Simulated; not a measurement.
# Sc2Mn2Sb2F2, LDA with spin-orbit coupling: a self-consistent calculation at fixed positions

Program: an electronic-structure code (development build), plane waves with its own PAW datasets. The cell is a known structure type with other elements put in, at an estimated volume. It was generated, and needn't be a real material.

## Input

Lengths are in Å, energies in eV and positions fractional. Keys for the starting density, mixing and convergence are left out.

```yaml
crystal:
  lattice:
    - [4.07465384, 0.0, 0.0]
    - [0.0, 4.07465384, 0.0]
    - [0.0, 0.0, 9.26609472]
  atoms:
    - { symbol: Sc, position: [0.25, 0.25, 0.33343] }
    - { symbol: Sc, position: [0.75, 0.75, 0.66657] }
    - { symbol: Mn, position: [0.25, 0.75, 0.0], spin: 4.5, spin_axis: [0.45119, -0.39943, -0.79805] }
    - { symbol: Mn, position: [0.75, 0.25, 0.0], spin: 4.5, spin_axis: [0.45119, -0.39943, -0.79805] }
    - { symbol: Sb, position: [0.75, 0.75, 0.1444] }
    - { symbol: Sb, position: [0.25, 0.25, 0.8556] }
    - { symbol: F, position: [0.25, 0.75, 0.5] }
    - { symbol: F, position: [0.75, 0.25, 0.5] }
kpoints:
  mp_grid: { grid: [5, 5, 2], shift: [0.0, 0.0, 0.0] }
magnetization:
  noncollinear: true
  spin_orbit: true
scf:
  occupations: { method: fermi_dirac }
hamiltonian:
  pseudopotentials: { kind: paw_fr }
  xc: lda
basis:
  ecutwfc: 420
```

## Result

- Free energy: -26126.9938 eV per cell, -3265.8742 eV per atom (its zero depends on the PAW datasets)
- Energy extrapolated to zero smearing: -26126.8654 eV per cell
- Valence electrons: 96
- k-points at the start of the run: 26
- Spin: spinor wavefunctions
- Total spin moment of the cell: about (2.3, -2.0, 0.0) μB

Electrons near each atom are the smooth valence density's integral over a sphere (radii in Å: Sc 1.40, Mn 1.40, Sb 1.40, F 0.96). The spheres may overlap, only waves up to 11 Å⁻¹ are summed, and the values aren't ionic charges. The spin moments are the program's own, under a smooth weight round each atom that overlaps its neighbours', so an atom can show some of a neighbour's spin and they needn't add up to the total.

| Atom | Electrons | Spin moment (x, y, z), μB |
|---|---|---|
| Sc 1 | 9.16 | -0.02, 0.02, 0.00 |
| Sc 2 | 9.16 | -0.02, 0.02, 0.00 |
| Mn 3 | 14.91 | 1.11, -0.98, -0.02 |
| Mn 4 | 14.91 | 1.11, -0.98, -0.02 |
| Sb 5 | 13.53 | 0.01, -0.01, 0.00 |
| Sb 6 | 13.53 | 0.01, -0.01, 0.00 |
| F 7 | 6.62 | 0.00, 0.00, 0.00 |
| F 8 | 6.62 | 0.00, 0.00, 0.00 |

Long-wave Fourier components of the smooth valence density, as its integral over the cell times exp(-iG·r), in electrons:

| h k l | d, Å | Re | Im |
|---|---|---|---|
| 0 0 1 | 9.266 | 22.3 | 0.00 |
| 0 0 2 | 4.633 | 24.1 | 0.00 |
| 0 1 1 | 3.730 | 3.81 | 0.00 |
| 0 1 -1 | 3.730 | -3.81 | 0.00 |
| 1 0 1 | 3.730 | 3.81 | 0.00 |
| 1 0 -1 | 3.730 | -3.81 | 0.00 |
| 0 0 3 | 3.089 | 6.29 | 0.00 |
| 0 1 2 | 3.060 | 28.4 | 0.00 |
| 0 1 -2 | 3.060 | -28.4 | 0.00 |
| 1 0 2 | 3.060 | 28.4 | 0.00 |
| 1 0 -2 | 3.060 | -28.4 | 0.00 |
| 1 1 0 | 2.881 | 1.79 | 0.00 |
| 1 -1 0 | 2.881 | -1.79 | 0.00 |
| 1 1 1 | 2.751 | 4.96 | 0.00 |

This state isn't known to be the ground state.
